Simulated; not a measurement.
# Cd2Rh4O8, r2SCAN: a self-consistent calculation at fixed positions

Program: an electronic-structure code (development build), plane waves with its own PAW datasets. The cell is strained, with displaced atoms. It was generated, and needn't be a real material.

## Input

Lengths are in Å, energies in eV and positions fractional. Keys for the starting density, mixing and convergence are left out.

```yaml
crystal:
  lattice:
    - [0.012396, 4.352751, 4.325631]
    - [4.226045, 0.112257, 4.22577]
    - [4.307665, 4.334511, 0.030637]
  atoms:
    - { symbol: Cd, position: [0.0259, 0.005048, 0.01261] }
    - { symbol: Cd, position: [0.234406, 0.266076, 0.263864] }
    - { symbol: Rh, position: [0.616831, 0.647687, 0.62834] }
    - { symbol: Rh, position: [0.108357, 0.639946, 0.622506] }
    - { symbol: Rh, position: [0.644761, 0.59297, 0.126709] }
    - { symbol: Rh, position: [0.64086, 0.128006, 0.596462] }
    - { symbol: O, position: [0.40145, 0.37811, 0.37956] }
    - { symbol: O, position: [0.421891, 0.869974, 0.844874] }
    - { symbol: O, position: [0.391252, 0.372898, 0.803246] }
    - { symbol: O, position: [0.880098, 0.408477, 0.837247] }
    - { symbol: O, position: [0.825254, 0.372229, 0.385906] }
    - { symbol: O, position: [0.841046, 0.893398, 0.834872] }
    - { symbol: O, position: [0.382091, 0.817833, 0.396032] }
    - { symbol: O, position: [0.898129, 0.830471, 0.380737] }
kpoints:
  mp_grid: { grid: [4, 4, 4], shift: [0.0, 0.0, 0.5] }
magnetization:
  spin_polarized: false
scf:
  occupations: { method: fermi_dirac }
  lower_state_search: "off"
hamiltonian:
  pseudopotentials: { kind: paw }
  xc: r2scan
basis:
  ecutwfc: 500
```

## Result

- Free energy: -46735.3348 eV per cell, -3338.2382 eV per atom (its zero depends on the PAW datasets)
- Energy extrapolated to zero smearing: -46735.3287 eV per cell
- Valence electrons: 156
- k-points at the start of the run: 32
- Spin: not polarised

Electrons near each atom are the smooth valence density's integral over a sphere (radii in Å: Cd 1.40, Rh 1.40, O 0.95). The spheres may overlap, only waves up to 11 Å⁻¹ are summed, and the values aren't ionic charges.

| Atom | Electrons |
|---|---|
| Cd 1 | 19.48 |
| Cd 2 | 19.02 |
| Rh 3 | 16.76 |
| Rh 4 | 17.01 |
| Rh 5 | 16.78 |
| Rh 6 | 17.42 |
| O 7 | 5.83 |
| O 8 | 5.85 |
| O 9 | 5.73 |
| O 10 | 5.83 |
| O 11 | 5.89 |
| O 12 | 5.76 |
| O 13 | 5.75 |
| O 14 | 5.88 |

Long-wave Fourier components of the smooth valence density, as its integral over the cell times exp(-iG·r), in electrons:

| h k l | d, Å | Re | Im |
|---|---|---|---|
| 1 1 1 | 4.989 | -3.98 | -15.9 |
| 1 0 0 | 4.970 | -2.38 | 6.45 |
| 0 0 1 | 4.942 | -12.0 | 4.30 |
| 0 1 0 | 4.817 | -7.17 | 4.74 |
| 1 0 1 | 4.285 | 1.23 | -4.41 |
| 0 1 1 | 4.259 | -4.01 | 1.64 |
| 1 1 0 | 4.258 | 1.82 | -2.36 |
| 2 1 1 | 3.068 | 27.9 | -7.60 |
| 1 1 2 | 3.055 | 28.0 | -5.65 |
| 1 0 -1 | 3.037 | 27.8 | 1.13 |
| 1 -1 0 | 2.988 | 26.0 | -2.16 |
| 1 2 1 | 2.987 | 26.1 | 0.71 |
| 0 1 -1 | 2.975 | 28.2 | -3.70 |
| 2 1 2 | 2.615 | 20.3 | -31.5 |

This state isn't known to be the ground state.
